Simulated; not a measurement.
# Cu3VSe4, LDA: a self-consistent calculation at fixed positions

Program: an electronic-structure code (development build), plane waves with its own PAW datasets. The cell is strained, with displaced atoms. It was generated, and needn't be a real material.

## Input

Lengths are in Å, energies in eV and positions fractional. Keys for the starting density, mixing and convergence are left out.

```yaml
crystal:
  lattice:
    - [5.665611, 0.146005, 0.030408]
    - [0.146005, 5.621773, -0.007195]
    - [0.030408, -0.007195, 5.497419]
  atoms:
    - { symbol: Cu, position: [0.000668, 0.486512, 0.497113] }
    - { symbol: Cu, position: [0.499592, 0.009784, 0.491685] }
    - { symbol: Cu, position: [0.509125, 0.49868, 0.98082] }
    - { symbol: V, position: [0.499171, 0.500089, 0.482258] }
    - { symbol: Se, position: [0.25185, 0.2525, 0.265459] }
    - { symbol: Se, position: [0.255994, 0.740878, 0.742586] }
    - { symbol: Se, position: [0.743276, 0.754579, 0.264745] }
    - { symbol: Se, position: [0.749782, 0.252055, 0.755356] }
kpoints:
  mp_grid: { grid: [3, 3, 4], shift: [0.0, 0.5, 0.0] }
magnetization:
  spin_polarized: false
scf:
  occupations: { method: fermi_dirac }
  lower_state_search: "off"
hamiltonian:
  pseudopotentials: { kind: paw }
  xc: lda
basis:
  ecutwfc: 420
```

## Result

- Free energy: -44063.6357 eV per cell, -5507.9545 eV per atom (its zero depends on the PAW datasets)
- Energy extrapolated to zero smearing: -44063.6310 eV per cell
- Valence electrons: 134
- k-points at the start of the run: 19
- Spin: not polarised

Electrons near each atom are the smooth valence density's integral over a sphere (radii in Å: Cu 1.40, V 1.40, Se 1.40). The spheres may overlap, only waves up to 11 Å⁻¹ are summed, and the values aren't ionic charges.

| Atom | Electrons |
|---|---|
| Cu 1 | 18.74 |
| Cu 2 | 18.79 |
| Cu 3 | 18.76 |
| V 4 | 12.42 |
| Se 5 | 15.20 |
| Se 6 | 15.11 |
| Se 7 | 15.14 |
| Se 8 | 15.12 |

Long-wave Fourier components of the smooth valence density, as its integral over the cell times exp(-iG·r), in electrons:

| h k l | d, Å | Re | Im |
|---|---|---|---|
| 1 0 0 | 5.660 | -29.9 | 0.82 |
| 0 1 0 | 5.616 | -29.4 | -2.71 |
| 0 0 1 | 5.497 | -31.3 | -0.25 |
| 1 1 0 | 4.094 | -6.25 | -0.82 |
| 1 0 1 | 3.965 | -6.30 | 2.04 |
| 0 1 -1 | 3.934 | -6.21 | 3.71 |
| 0 1 1 | 3.923 | -6.27 | -1.18 |
| 1 0 -1 | 3.922 | -6.01 | 2.26 |
| 1 -1 0 | 3.887 | -6.21 | 1.35 |
| 1 1 1 | 3.292 | 38.5 | 47.2 |
| 1 1 -1 | 3.274 | 38.1 | -48.1 |
| 1 -1 1 | 3.188 | 34.0 | -44.5 |
| 1 -1 -1 | 3.159 | 33.8 | 41.2 |
| 2 0 0 | 2.830 | 8.55 | -1.46 |

This state isn't known to be the ground state.
